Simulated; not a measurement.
# Al8Sb8Pb2Ga2, a composed functional: a self-consistent calculation at fixed positions

Program: an electronic-structure code (development build), plane waves with its own PAW datasets. The cell is a stack of two films. It was generated, and needn't be a real material.

## Input

Lengths are in Å, energies in eV and positions fractional. Keys for the starting density, mixing and convergence are left out.

```yaml
crystal:
  lattice:
    - [4.056213, -0.001622, 0.001258]
    - [-0.001622, 4.071888, -0.001733]
    - [0.00972, -0.01339, 31.360465]
  atoms:
    - { symbol: Al, position: [0.803108, 0.617408, 0.027912] }
    - { symbol: Al, position: [0.231966, 0.097048, 0.122789] }
    - { symbol: Al, position: [0.77597, 0.603755, 0.229179] }
    - { symbol: Al, position: [0.213099, 0.029506, 0.338778] }
    - { symbol: Al, position: [0.752175, 0.620858, 0.436711] }
    - { symbol: Al, position: [0.298201, 0.062393, 0.541729] }
    - { symbol: Al, position: [0.702606, 0.63681, 0.640672] }
    - { symbol: Al, position: [0.301386, 0.100759, 0.742106] }
    - { symbol: Sb, position: [0.164684, 0.579483, 0.074053] }
    - { symbol: Sb, position: [0.761128, 0.123145, 0.186467] }
    - { symbol: Sb, position: [0.277131, 0.579351, 0.287555] }
    - { symbol: Sb, position: [0.695718, 0.118439, 0.387583] }
    - { symbol: Sb, position: [0.295952, 0.585999, 0.482346] }
    - { symbol: Sb, position: [0.714321, 0.056471, 0.5949] }
    - { symbol: Sb, position: [0.291214, 0.521745, 0.690662] }
    - { symbol: Sb, position: [0.716917, 0.066103, 0.798904] }
    - { symbol: Pb, position: [0.628097, 0.447016, 0.873899] }
    - { symbol: Pb, position: [0.107321, 0.996908, 0.953291] }
    - { symbol: Ga, position: [0.098136, 0.999142, 0.874371] }
    - { symbol: Ga, position: [0.56771, 0.516432, 0.95773] }
kpoints:
  mp_grid: { grid: [5, 5, 1], shift: [0.5, 0.5, 0.0] }
magnetization:
  spin_polarized: false
scf:
  occupations: { method: gaussian, width: 0.1017 }
  lower_state_search: "off"
hamiltonian:
  pseudopotentials: { kind: paw }
  xc: { exchange: { rpw86: 0.77, rpbe: 0.23 }, correlation: pbe }
basis:
  ecutwfc: 420
```

## Result

- Free energy: -88129.7899 eV per cell, -4406.4895 eV per atom (its zero depends on the PAW datasets)
- Energy extrapolated to zero smearing: -88129.7743 eV per cell
- Valence electrons: 198
- k-points at the start of the run: 13
- Spin: not polarised

Electrons near each atom are the smooth valence density's integral over a sphere (radii in Å: Al 1.40, Sb 1.40, Pb 1.40, Ga 1.40). The spheres may overlap, only waves up to 11 Å⁻¹ are summed, and the values aren't ionic charges.

| Atom | Electrons |
|---|---|
| Al 1 | 2.55 |
| Al 2 | 2.06 |
| Al 3 | 2.30 |
| Al 4 | 2.29 |
| Al 5 | 2.44 |
| Al 6 | 2.12 |
| Al 7 | 2.53 |
| Al 8 | 2.25 |
| Sb 9 | 13.60 |
| Sb 10 | 13.38 |
| Sb 11 | 13.32 |
| Sb 12 | 13.43 |
| Sb 13 | 13.39 |
| Sb 14 | 13.53 |
| Sb 15 | 13.45 |
| Sb 16 | 13.21 |
| Pb 17 | 12.21 |
| Pb 18 | 12.21 |
| Ga 19 | 12.17 |
| Ga 20 | 12.17 |

Long-wave Fourier components of the smooth valence density, as its integral over the cell times exp(-iG·r), in electrons:

| h k l | d, Å | Re | Im |
|---|---|---|---|
| 0 0 1 | 31.360 | 17.1 | 13.6 |
| 0 0 2 | 15.680 | 6.61 | 23.0 |
| 0 0 3 | 10.454 | -2.33 | 18.2 |
| 0 0 4 | 7.840 | -13.7 | 12.0 |
| 0 0 5 | 6.272 | -6.20 | -5.95 |
| 0 0 6 | 5.227 | -2.94 | 2.54 |
| 0 0 7 | 4.480 | -4.96 | 3.14 |
| 0 1 0 | 4.072 | -2.13 | -6.29 |
| 1 0 0 | 4.056 | -10.0 | 0.58 |
| 0 1 -1 | 4.038 | -5.84 | -8.26 |
| 0 1 1 | 4.038 | 1.34 | 9.32 |
| 1 0 1 | 4.023 | 9.34 | -6.64 |
| 1 0 -1 | 4.022 | 19.2 | 3.68 |
| 0 1 -2 | 3.942 | -13.4 | 2.35 |

This state isn't known to be the ground state.
